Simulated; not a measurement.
# O8InTi2Rb, PBE: a self-consistent calculation at fixed positions

Program: an electronic-structure code (development build), plane waves with its own PAW datasets. The cell is disordered. It was generated, and needn't be a real material.

## Input

Lengths are in Å, energies in eV and positions fractional. Keys for the starting density, mixing and convergence are left out.

```yaml
crystal:
  lattice:
    - [5.093572, 4.316105, -1.378923]
    - [-1.593606, 5.582432, -0.226096]
    - [0.035217, 1.447838, 6.596196]
  atoms:
    - { symbol: O, position: [0.652557, 0.238098, 0.591702] }
    - { symbol: O, position: [0.932515, 0.319102, 0.991223] }
    - { symbol: In, position: [0.973912, 0.386444, 0.345194] }
    - { symbol: Ti, position: [0.141106, 0.827873, 0.203222] }
    - { symbol: Ti, position: [0.831861, 0.717946, 0.685694] }
    - { symbol: O, position: [0.873783, 0.079094, 0.849093] }
    - { symbol: O, position: [0.351414, 0.662397, 0.586185] }
    - { symbol: O, position: [0.38477, 0.231663, 0.444869] }
    - { symbol: O, position: [0.571098, 0.794481, 0.345941] }
    - { symbol: O, position: [0.118752, 0.090713, 0.696913] }
    - { symbol: O, position: [0.570255, 0.457082, 0.306365] }
    - { symbol: Rb, position: [0.408634, 0.245631, 0.968952] }
kpoints:
  mp_grid: { grid: [3, 4, 3], shift: [0.0, 0.0, 0.5] }
magnetization:
  spin_polarized: false
scf:
  occupations: { method: fermi_dirac }
  lower_state_search: "off"
hamiltonian:
  pseudopotentials: { kind: paw }
  xc: pbe
basis:
  ecutwfc: 420
```

## Result

- Free energy: -18376.0295 eV per cell, -1531.3358 eV per atom (its zero depends on the PAW datasets)
- Energy extrapolated to zero smearing: -18375.7254 eV per cell
- Valence electrons: 94
- k-points at the start of the run: 19
- Spin: not polarised

Electrons near each atom are the smooth valence density's integral over a sphere (radii in Å: O 0.95, In 1.40, Ti 1.40, Rb 1.40). The spheres may overlap, only waves up to 11 Å⁻¹ are summed, and the values aren't ionic charges.

| Atom | Electrons |
|---|---|
| O 1 | 5.19 |
| O 2 | 5.34 |
| In 3 | 11.16 |
| Ti 4 | 10.16 |
| Ti 5 | 10.11 |
| O 6 | 5.25 |
| O 7 | 5.20 |
| O 8 | 5.22 |
| O 9 | 5.24 |
| O 10 | 5.22 |
| O 11 | 5.23 |
| Rb 12 | 7.45 |

Long-wave Fourier components of the smooth valence density, as its integral over the cell times exp(-iG·r), in electrons:

| h k l | d, Å | Re | Im |
|---|---|---|---|
| 0 0 1 | 6.593 | -13.3 | -3.90 |
| 1 0 0 | 6.152 | 8.47 | 2.39 |
| 1 1 0 | 5.208 | 3.64 | -5.30 |
| 0 1 0 | 5.179 | -3.64 | -8.51 |
| 1 0 -1 | 4.851 | 17.7 | -5.42 |
| 0 1 1 | 4.562 | 9.66 | 4.35 |
| 1 1 1 | 4.281 | -4.00 | 0.44 |
| 1 0 1 | 4.212 | -0.26 | 0.95 |
| 1 1 -1 | 3.917 | 12.3 | 4.00 |
| 0 1 -1 | 3.713 | 4.80 | -15.0 |
| 2 1 0 | 3.347 | -0.18 | -21.1 |
| 1 -1 0 | 3.323 | 1.81 | -5.55 |
| 0 0 2 | 3.296 | -8.29 | 3.43 |
| 1 -1 -1 | 3.255 | 1.75 | -11.9 |

This state isn't known to be the ground state.
